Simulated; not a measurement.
# Ir3SmSn, PBE: a self-consistent calculation at fixed positions

Program: an electronic-structure code (development build), plane waves with its own PAW datasets. The cell is a known structure type with other elements put in, then strained and with its atoms displaced. It was generated, and needn't be a real material.

## Input

Lengths are in Å, energies in eV and positions fractional. Keys for the starting density, mixing and convergence are left out.

```yaml
crystal:
  lattice:
    - [4.575537, -0.001152, -0.001045]
    - [-0.001152, 4.572346, -0.000648]
    - [-0.001045, -0.000648, 4.569721]
  atoms:
    - { symbol: Ir, position: [0.011094, 0.495091, 0.498695], spin: 1.0 }
    - { symbol: Ir, position: [0.497217, 0.996132, 0.475022], spin: -1.0 }
    - { symbol: Ir, position: [0.509676, 0.479163, 0.033594], spin: 1.0 }
    - { symbol: Sm, position: [0.003199, 0.982558, 0.98395], spin: -5.0 }
    - { symbol: Sn, position: [0.479803, 0.511957, 0.509228] }
kpoints:
  mp_grid: { grid: [4, 4, 4], shift: [0.0, 0.0, 0.0] }
magnetization:
  spin_polarized: true
scf:
  occupations: { method: fermi_dirac }
hamiltonian:
  pseudopotentials: { kind: paw }
  xc: pbe
basis:
  ecutwfc: 420
```

## Result

- Free energy: -50067.7370 eV per cell, -10013.5474 eV per atom (its zero depends on the PAW datasets)
- Energy extrapolated to zero smearing: -50067.5954 eV per cell
- Valence electrons: 81
- k-points at the start of the run: 36
- Spin: collinear
- Total spin moment of the cell: about -5.3 μB

Electrons near each atom are the smooth valence density's integral over a sphere (radii in Å: Ir 1.40, Sm 1.40, Sn 1.40). The spheres may overlap, only waves up to 11 Å⁻¹ are summed, and the values aren't ionic charges. The spin moments are the program's own, from other spheres that don't overlap.

| Atom | Electrons | Spin moment, μB |
|---|---|---|
| Ir 1 | 16.30 | 0.06 |
| Ir 2 | 16.25 | 0.06 |
| Ir 3 | 16.27 | 0.06 |
| Sm 4 | 13.65 | -5.41 |
| Sn 5 | 14.28 | 0.00 |

Long-wave Fourier components of the smooth valence density, as its integral over the cell times exp(-iG·r), in electrons:

| h k l | d, Å | Re | Im |
|---|---|---|---|
| 1 0 0 | 4.575 | -12.2 | -1.98 |
| 0 1 0 | 4.572 | -12.2 | 0.28 |
| 0 0 1 | 4.570 | -12.5 | -3.21 |
| 1 -1 0 | 3.235 | 6.82 | -0.32 |
| 1 0 -1 | 3.234 | 7.05 | -1.78 |
| 1 1 0 | 3.233 | 7.15 | 2.02 |
| 0 1 -1 | 3.233 | 7.93 | -2.04 |
| 1 0 1 | 3.233 | 7.42 | 6.80 |
| 0 1 1 | 3.232 | 7.14 | 0.14 |
| 1 -1 -1 | 2.640 | 26.2 | -5.77 |
| 1 -1 1 | 2.640 | 25.6 | -4.23 |
| 1 1 -1 | 2.640 | 26.0 | 0.14 |
| 1 1 1 | 2.639 | 25.9 | 1.65 |
| 2 0 0 | 2.288 | 33.6 | -0.34 |

This state isn't known to be the ground state. An open f shell has many self-consistent states, and a run often ends in a higher one.
